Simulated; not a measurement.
# V4Hf2, r2SCANh: a self-consistent calculation at fixed positions

Program: an electronic-structure code (development build), plane waves with its own PAW datasets. The cell is a known structure type with other elements put in, at an estimated volume. It was generated, and needn't be a real material.

## Input

Lengths are in Å, energies in eV and positions fractional. Keys for the starting density, mixing and convergence are left out.

```yaml
crystal:
  lattice:
    - [0.0, 3.803812, 3.803812]
    - [3.803812, 0.0, 3.803812]
    - [3.803812, 3.803812, 0.0]
  atoms:
    - { symbol: V, position: [0.625, 0.625, 0.625] }
    - { symbol: V, position: [0.125, 0.625, 0.625] }
    - { symbol: V, position: [0.625, 0.625, 0.125] }
    - { symbol: V, position: [0.625, 0.125, 0.625] }
    - { symbol: Hf, position: [0.0, 0.0, 0.0] }
    - { symbol: Hf, position: [0.25, 0.25, 0.25] }
kpoints:
  mp_grid: { grid: [3, 3, 3], shift: [0, 0, 0] }
magnetization:
  spin_polarized: false
scf:
  occupations: { method: cold, width: 0.0101 }
hamiltonian:
  pseudopotentials: { kind: paw }
  xc: r2scanh
basis:
  ecutwfc: 500
```

## Result

The hybrid ran on the mesh above. Its free energy and density were then corrected to a 4×4×4 mesh, by adding the change that an r2SCAN run showed between the two meshes.

- Free energy: -43125.5350 eV per cell, -7187.5892 eV per atom (its zero depends on the PAW datasets)
- Valence electrons: 104
- k-points at the start of the run: 4
- Spin: not polarised

Electrons near each atom are the smooth valence density's integral over a sphere (radii in Å: V 1.40, Hf 1.40). The spheres may overlap, only waves up to 11 Å⁻¹ are summed, and the values aren't ionic charges.

| Atom | Electrons |
|---|---|
| V 1 | 12.17 |
| V 2 | 12.17 |
| V 3 | 12.17 |
| V 4 | 12.17 |
| Hf 5 | 23.77 |
| Hf 6 | 23.77 |

Long-wave Fourier components of the smooth valence density, as its integral over the cell times exp(-iG·r), in electrons:

| h k l | d, Å | Re | Im |
|---|---|---|---|
| 0 0 1 | 4.392 | 6.44 | -6.44 |
| 0 1 0 | 4.392 | 6.44 | -6.44 |
| 1 0 0 | 4.392 | 6.44 | -6.44 |
| 1 1 1 | 4.392 | 6.44 | 6.44 |
| 0 1 -1 | 2.690 | 32.0 | 0.00 |
| 1 0 -1 | 2.690 | 32.0 | 0.00 |
| 1 1 2 | 2.690 | 32.0 | 0.00 |
| 1 2 1 | 2.690 | 32.0 | 0.00 |
| 1 -1 0 | 2.690 | 32.0 | 0.00 |
| 2 1 1 | 2.690 | 32.0 | 0.00 |
| 0 1 2 | 2.294 | 23.2 | 23.2 |
| 0 2 1 | 2.294 | 23.2 | 23.2 |
| 1 0 2 | 2.294 | 23.2 | 23.2 |
| 1 1 -1 | 2.294 | 23.2 | -23.2 |

This state isn't known to be the ground state.
